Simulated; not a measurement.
# Se4Cm2, B3LYP: a self-consistent calculation at fixed positions

Program: an electronic-structure code (development build), plane waves with its own PAW datasets. The cell is strained, with displaced atoms. It was generated, and needn't be a real material.

## Input

Lengths are in Å, energies in eV and positions fractional. Keys for the starting density, mixing and convergence are left out.

```yaml
crystal:
  lattice:
    - [4.053735, -0.012534, -0.052651]
    - [-0.012534, 3.999094, 0.00819]
    - [-0.107578, 0.016733, 8.278176]
  atoms:
    - { symbol: Se, position: [0.009785, 0.02684, 0.003981] }
    - { symbol: Se, position: [0.454058, 0.432241, 0.004873] }
    - { symbol: Se, position: [0.518714, 0.03927, 0.636563] }
    - { symbol: Se, position: [0.995102, 0.561555, 0.370691] }
    - { symbol: Cm, position: [0.500144, 0.06326, 0.255039], spin: 7.0 }
    - { symbol: Cm, position: [0.943273, 0.48955, 0.726779], spin: 7.0 }
kpoints:
  mp_grid: { grid: [3, 3, 1], shift: [0, 0, 0] }
magnetization:
  spin_polarized: true
scf:
  occupations: { method: fermi_dirac }
hamiltonian:
  pseudopotentials: { kind: paw }
  xc: b3lyp
basis:
  ecutwfc: 420
```

## Result

The hybrid ran on the mesh above. Its free energy and density were then corrected to a 5×5×2 mesh, by adding the change that a BLYP run showed between the two meshes.

- Free energy: -54329.7565 eV per cell, -9054.9594 eV per atom (its zero depends on the PAW datasets)
- Valence electrons: 100
- k-points at the start of the run: 5
- Spin: collinear
- Total spin moment of the cell: about 13.7 μB

Electrons near each atom are the smooth valence density's integral over a sphere (radii in Å: Se 1.40, Cm 1.40). The spheres may overlap, only waves up to 11 Å⁻¹ are summed, and the values aren't ionic charges. The spin moments are the program's own, from other spheres that don't overlap.

| Atom | Electrons | Spin moment, μB |
|---|---|---|
| Se 1 | 15.22 | -0.11 |
| Se 2 | 15.29 | -0.11 |
| Se 3 | 15.30 | -0.03 |
| Se 4 | 15.21 | -0.03 |
| Cm 5 | 15.43 | 6.52 |
| Cm 6 | 15.41 | 6.57 |

Long-wave Fourier components of the smooth valence density, as its integral over the cell times exp(-iG·r), in electrons:

| h k l | d, Å | Re | Im |
|---|---|---|---|
| 0 0 1 | 8.276 | 6.93 | -0.56 |
| 0 0 2 | 4.138 | -1.21 | -4.11 |
| 1 0 0 | 4.053 | -0.20 | 1.81 |
| 0 1 0 | 3.999 | 0.59 | -11.2 |
| 1 0 -1 | 3.678 | 3.71 | -9.88 |
| 0 1 1 | 3.606 | 4.03 | -12.3 |
| 1 0 1 | 3.603 | -6.02 | -2.29 |
| 0 1 -1 | 3.595 | 0.47 | -3.76 |
| 1 0 -2 | 2.934 | 0.69 | -25.5 |
| 0 1 2 | 2.881 | -6.83 | -18.7 |
| 0 1 -2 | 2.870 | 7.11 | 15.0 |
| 1 0 2 | 2.858 | 3.91 | 11.3 |
| 1 -1 0 | 2.855 | -16.4 | -12.1 |
| 1 1 0 | 2.838 | -18.0 | 11.8 |

This state isn't known to be the ground state. An open f shell has many self-consistent states, and a run often ends in a higher one.
